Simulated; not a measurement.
# Fe2O6La2, r2SCAN +U: a self-consistent calculation at fixed positions

Program: an electronic-structure code (development build), plane waves with its own PAW datasets. The cell matches entry 1542144 of the Crystallography Open Database, at 1.035 times its volume per atom.

## Input

Lengths are in Å, energies in eV and positions fractional. Keys for the starting density, mixing and convergence are left out.

```yaml
crystal:
  lattice:
    - [3.93430306, 3.93430306, 0.0]
    - [3.93430306, -3.93430306, 0.0]
    - [0.0, 0.0, 3.93430306]
  atoms:
    - { symbol: Fe, position: [0.0, 0.5, 0.5], spin: 4.0 }
    - { symbol: Fe, position: [0.5, 0.0, 0.5], spin: -4.0 }
    - { symbol: O, position: [0.0, 0.5, 0.0], spin: 0.0 }
    - { symbol: O, position: [0.5, 0.0, 0.0], spin: 0.0 }
    - { symbol: O, position: [0.25, 0.75, 0.5], spin: 0.0 }
    - { symbol: O, position: [0.75, 0.25, 0.5], spin: 0.0 }
    - { symbol: O, position: [0.25, 0.25, 0.5], spin: 0.0 }
    - { symbol: O, position: [0.75, 0.75, 0.5], spin: 0.0 }
    - { symbol: La, position: [0.0, 0.0, 0.0], spin: 0.0 }
    - { symbol: La, position: [0.5, 0.5, 0.0], spin: 0.0 }
kpoints:
  mp_grid: { grid: [3, 3, 5], shift: [0.5, 0.5, 0.0] }
magnetization:
  spin_polarized: true
scf:
  occupations: { method: fermi_dirac, width: 0.0883 }
hamiltonian:
  pseudopotentials: { kind: paw }
  xc: r2scan
  hubbard:
    projectors: all-electron-ortho-atomic
    sites: [{ species: Fe, l: d, u_eff: 5.21 }]
basis:
  ecutwfc: 500
```

## Result

- Free energy: -24920.4067 eV per cell, -2492.0407 eV per atom (its zero depends on the PAW datasets)
- Energy extrapolated to zero smearing: -24920.4067 eV per cell
- Valence electrons: 90
- k-points at the start of the run: 9
- Spin: collinear
- Total spin moment of the cell: about 0.0 μB

Electrons near each atom are the smooth valence density's integral over a sphere (radii in Å: Fe 1.40, O 0.95, La 1.40). The spheres may overlap, only waves up to 11 Å⁻¹ are summed, and the values aren't ionic charges. The spin moments are the program's own, from other spheres that don't overlap.

| Atom | Electrons | Spin moment, μB |
|---|---|---|
| Fe 1 | 16.17 | 4.01 |
| Fe 2 | 16.17 | -4.01 |
| O 3 | 5.77 | 0.15 |
| O 4 | 5.77 | -0.15 |
| O 5 | 5.77 | 0.00 |
| O 6 | 5.77 | 0.00 |
| O 7 | 5.77 | 0.00 |
| O 8 | 5.77 | 0.00 |
| La 9 | 8.02 | 0.00 |
| La 10 | 8.02 | 0.00 |

Long-wave Fourier components of the smooth valence density, as the integral over the cell of the density times exp(-iG·r), in electrons:

| h k l | d, Å | Re | Im |
|---|---|---|---|
| 1 -1 0 | 3.934 | -24.1 | 0.00 |
| 0 0 1 | 3.934 | -24.1 | 0.00 |
| 1 1 0 | 3.934 | -24.1 | 0.00 |
| 0 2 0 | 2.782 | 19.5 | 0.00 |
| 1 1 1 | 2.782 | 19.5 | 0.00 |
| 1 1 -1 | 2.782 | 19.5 | 0.00 |
| 1 -1 1 | 2.782 | 19.5 | 0.00 |
| 1 -1 -1 | 2.782 | 19.5 | 0.00 |
| 2 0 0 | 2.782 | 19.5 | 0.00 |
| 0 2 1 | 2.272 | 7.37 | 0.00 |
| 0 2 -1 | 2.272 | 7.37 | 0.00 |
| 2 0 1 | 2.272 | 7.37 | 0.00 |
| 2 0 -1 | 2.272 | 7.37 | 0.00 |
| 2 -2 0 | 1.967 | 36.9 | 0.00 |

This state isn't known to be the ground state.
